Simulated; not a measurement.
# Al2H6, r2SCAN: a self-consistent calculation at fixed positions

Program: an electronic-structure code (development build), plane waves with its own PAW datasets. The cell is strained, with displaced atoms. It was generated, and needn't be a real material.

## Input

Lengths are in Å, energies in eV and positions fractional. Keys for the starting density, mixing and convergence are left out.

```yaml
crystal:
  lattice:
    - [4.313038, -0.005025, 0.003124]
    - [-2.160871, 3.741617, 0.000883]
    - [-2.1552, 1.251384, 3.818787]
  atoms:
    - { symbol: Al, position: [0.970472, 0.976209, 0.006876] }
    - { symbol: Al, position: [0.488345, 0.491461, 0.501565] }
    - { symbol: H, position: [0.904611, 0.754338, 0.743089] }
    - { symbol: H, position: [0.244585, 0.384405, 0.742902] }
    - { symbol: H, position: [0.593832, 0.10011, 0.741379] }
    - { symbol: H, position: [0.109835, 0.247995, 0.245722] }
    - { symbol: H, position: [0.767075, 0.625429, 0.279022] }
    - { symbol: H, position: [0.382885, 0.887286, 0.249215] }
kpoints:
  mp_grid: { grid: [5, 5, 5], shift: [0.0, 0.0, 0.5] }
magnetization:
  spin_polarized: false
scf:
  occupations: { method: fermi_dirac }
  lower_state_search: "off"
hamiltonian:
  pseudopotentials: { kind: paw }
  xc: r2scan
basis:
  ecutwfc: 500
```

## Result

- Free energy: -1176.8380 eV per cell, -147.1048 eV per atom (its zero depends on the PAW datasets)
- Energy extrapolated to zero smearing: -1176.8380 eV per cell
- Valence electrons: 12
- k-points at the start of the run: 63
- Spin: not polarised

Electrons near each atom are the smooth valence density's integral over a sphere (radii in Å: Al 1.40, H 0.66). The spheres may overlap, only waves up to 11 Å⁻¹ are summed, and the values aren't ionic charges.

| Atom | Electrons |
|---|---|
| Al 1 | 2.59 |
| Al 2 | 2.66 |
| H 3 | 0.75 |
| H 4 | 0.77 |
| H 5 | 0.78 |
| H 6 | 0.78 |
| H 7 | 0.81 |
| H 8 | 0.76 |

Long-wave Fourier components of the smooth valence density, as its integral over the cell times exp(-iG·r), in electrons:

| h k l | d, Å | Re | Im |
|---|---|---|---|
| 0 0 1 | 3.820 | -0.26 | -0.02 |
| 1 -1 -1 | 3.555 | -0.14 | 0.18 |
| 0 1 0 | 3.553 | 0.11 | 0.17 |
| 1 0 0 | 3.551 | 0.12 | -0.09 |
| 0 1 1 | 3.133 | 1.65 | -0.03 |
| 1 -1 0 | 3.133 | 1.49 | -0.05 |
| 1 0 -1 | 3.125 | 1.42 | 0.10 |
| 1 0 1 | 2.275 | -0.33 | -0.20 |
| 1 -1 -2 | 2.273 | -0.57 | -0.05 |
| 0 1 -1 | 2.272 | -0.38 | -0.08 |
| 1 -2 -1 | 2.160 | -1.53 | 0.07 |
| 2 -1 -1 | 2.156 | -1.90 | -0.03 |
| 1 1 0 | 2.156 | -1.87 | 0.06 |
| 0 1 2 | 1.955 | -0.28 | -0.15 |

This state isn't known to be the ground state.
